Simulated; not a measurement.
# F6KRb2Bi, PBE: a self-consistent calculation at fixed positions

Program: an electronic-structure code (development build), plane waves with its own PAW datasets. The cell is a slab in vacuum. It was generated, and needn't be a real material.

## Input

Lengths are in Å, energies in eV and positions fractional. Keys for the starting density, mixing and convergence are left out.

```yaml
crystal:
  lattice:
    - [6.533394, 0.0, 0.0]
    - [0.074029, -9.252078, 0.0]
    - [0.0, 0.0, 11.92424]
  atoms:
    - { symbol: F, position: [0.122997, 0.896559, 0.100808] }
    - { symbol: F, position: [0.371515, 0.63669, 0.194934] }
    - { symbol: F, position: [0.103176, 0.378768, 0.071855] }
    - { symbol: F, position: [0.403645, 0.154421, 0.189725] }
    - { symbol: F, position: [0.565653, 0.397673, 0.086465] }
    - { symbol: F, position: [0.642739, 0.895706, 0.062709] }
    - { symbol: K, position: [0.352187, 0.89982, 0.21023] }
    - { symbol: Rb, position: [0.862246, 0.631479, 0.215174] }
    - { symbol: Rb, position: [0.874379, 0.164608, 0.205747] }
    - { symbol: Bi, position: [0.359723, 0.405035, 0.218083] }
kpoints:
  mp_grid: { grid: [3, 2, 1], shift: [0.0, 0.0, 0.0] }
magnetization:
  spin_polarized: false
scf:
  occupations: { method: fermi_dirac }
  lower_state_search: "off"
hamiltonian:
  pseudopotentials: { kind: paw }
  xc: pbe
basis:
  ecutwfc: 420
```

## Result

- Free energy: -25321.4788 eV per cell, -2532.1479 eV per atom (its zero depends on the PAW datasets)
- Energy extrapolated to zero smearing: -25321.3863 eV per cell
- Valence electrons: 84
- k-points at the start of the run: 4
- Spin: not polarised

Electrons near each atom are the smooth valence density's integral over a sphere (radii in Å: F 0.96, K 1.40, Rb 1.40, Bi 1.40). The spheres may overlap, only waves up to 11 Å⁻¹ are summed, and the values aren't ionic charges.

| Atom | Electrons |
|---|---|
| F 1 | 6.67 |
| F 2 | 6.67 |
| F 3 | 6.57 |
| F 4 | 6.64 |
| F 5 | 6.64 |
| F 6 | 6.55 |
| K 7 | 8.17 |
| Rb 8 | 7.41 |
| Rb 9 | 7.42 |
| Bi 10 | 12.66 |

Long-wave Fourier components of the smooth valence density, as its integral over the cell times exp(-iG·r), in electrons:

| h k l | d, Å | Re | Im |
|---|---|---|---|
| 0 0 1 | 11.924 | 39.1 | -64.4 |
| 0 1 0 | 9.252 | -5.67 | -4.59 |
| 0 1 1 | 7.310 | -4.04 | 4.11 |
| 0 1 -1 | 7.310 | 3.75 | -7.26 |
| 1 0 0 | 6.533 | -13.3 | -14.8 |
| 0 0 2 | 5.962 | -25.8 | -46.5 |
| 1 0 1 | 5.730 | -18.5 | 7.71 |
| 1 0 -1 | 5.730 | 10.0 | -16.0 |
| 1 1 0 | 5.357 | 1.12 | 6.06 |
| 1 -1 0 | 5.317 | 5.80 | 1.81 |
| 0 1 2 | 5.012 | 3.11 | 2.94 |
| 0 1 -2 | 5.012 | 7.57 | 1.58 |
| 1 1 1 | 4.886 | 4.16 | -0.77 |
| 1 1 -1 | 4.886 | -5.46 | 5.10 |

This state isn't known to be the ground state.
